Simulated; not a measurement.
# Cd3Ti3O9Cu2TmGe2, PBE: a self-consistent calculation at fixed positions

Program: an electronic-structure code (development build), plane waves with its own PAW datasets. The cell is a stack of two films. It was generated, and needn't be a real material.

## Input

Lengths are in Å, energies in eV and positions fractional. Keys for the starting density, mixing and convergence are left out.

```yaml
crystal:
  lattice:
    - [3.980746, 0.063167, 0.062632]
    - [-0.063167, -3.874751, 0.063402]
    - [0.275011, -0.278392, 17.160431]
  atoms:
    - { symbol: Cd, position: [0.288692, 0.577608, 0.160321] }
    - { symbol: Cd, position: [0.27828, 0.532784, 0.36253] }
    - { symbol: Cd, position: [0.307545, 0.564067, 0.568303] }
    - { symbol: Ti, position: [0.801122, 0.057193, 0.049804] }
    - { symbol: Ti, position: [0.776871, 0.028734, 0.266273] }
    - { symbol: Ti, position: [0.791996, 0.040337, 0.465095] }
    - { symbol: O, position: [0.783473, 0.544515, 0.151119] }
    - { symbol: O, position: [0.770014, 0.565249, 0.362075] }
    - { symbol: O, position: [0.816384, 0.546418, 0.569281] }
    - { symbol: O, position: [0.311203, 0.551441, 0.049618] }
    - { symbol: O, position: [0.291355, 0.562053, 0.258778] }
    - { symbol: O, position: [0.287099, 0.533952, 0.462901] }
    - { symbol: O, position: [0.300641, 0.03916, 0.148973] }
    - { symbol: O, position: [0.296075, 0.050215, 0.36455] }
    - { symbol: O, position: [0.306484, 0.041621, 0.566993] }
    - { symbol: Cu, position: [0.258912, 0.784032, 0.934072] }
    - { symbol: Cu, position: [0.291837, 0.780845, 0.783363] }
    - { symbol: Tm, position: [0.767048, 0.307486, 0.855264] }
    - { symbol: Ge, position: [0.764961, 0.778977, 0.701088] }
    - { symbol: Ge, position: [0.256641, 0.311196, 0.699457] }
kpoints:
  mp_grid: { grid: [5, 5, 1], shift: [0.5, 0.5, 0.0] }
magnetization:
  spin_polarized: false
scf:
  occupations: { method: fermi_dirac }
  lower_state_search: "off"
hamiltonian:
  pseudopotentials: { kind: paw }
  xc: pbe
basis:
  ecutwfc: 420
```

## Result

- Free energy: -72095.5371 eV per cell, -3604.7769 eV per atom (its zero depends on the PAW datasets)
- Energy extrapolated to zero smearing: -72095.0489 eV per cell
- Valence electrons: 239
- k-points at the start of the run: 13
- Spin: not polarised

Electrons near each atom are the smooth valence density's integral over a sphere (radii in Å: Cd 1.40, Ti 1.40, O 0.95, Cu 1.40, Tm 1.40, Ge 1.40). The spheres may overlap, only waves up to 11 Å⁻¹ are summed, and the values aren't ionic charges.

| Atom | Electrons |
|---|---|
| Cd 1 | 20.90 |
| Cd 2 | 20.99 |
| Cd 3 | 20.29 |
| Ti 4 | 10.24 |
| Ti 5 | 10.27 |
| Ti 6 | 10.22 |
| O 7 | 5.65 |
| O 8 | 5.69 |
| O 9 | 5.64 |
| O 10 | 5.57 |
| O 11 | 6.02 |
| O 12 | 5.94 |
| O 13 | 5.73 |
| O 14 | 5.73 |
| O 15 | 5.70 |
| Cu 16 | 18.37 |
| Cu 17 | 18.90 |
| Tm 18 | 20.83 |
| Ge 19 | 12.92 |
| Ge 20 | 13.08 |

Long-wave Fourier components of the smooth valence density, as its integral over the cell times exp(-iG·r), in electrons:

| h k l | d, Å | Re | Im |
|---|---|---|---|
| 0 0 1 | 17.147 | -7.17 | 5.98 |
| 0 0 2 | 8.573 | -15.2 | 5.74 |
| 0 0 3 | 5.716 | -14.0 | -4.42 |
| 0 0 4 | 4.287 | -20.8 | -5.87 |
| 1 0 0 | 3.978 | -13.7 | -48.5 |
| 1 0 1 | 3.903 | -1.45 | 8.91 |
| 0 1 0 | 3.872 | -34.5 | 30.5 |
| 1 0 -1 | 3.847 | 8.82 | 6.50 |
| 0 1 1 | 3.804 | 12.1 | 12.2 |
| 0 1 -1 | 3.750 | 17.9 | -6.03 |
| 1 0 2 | 3.654 | -6.33 | 3.51 |
| 0 1 2 | 3.574 | 9.39 | 5.06 |
| 1 0 -2 | 3.564 | 11.2 | -3.29 |
| 0 1 -2 | 3.485 | -1.47 | -10.1 |

This state isn't known to be the ground state.
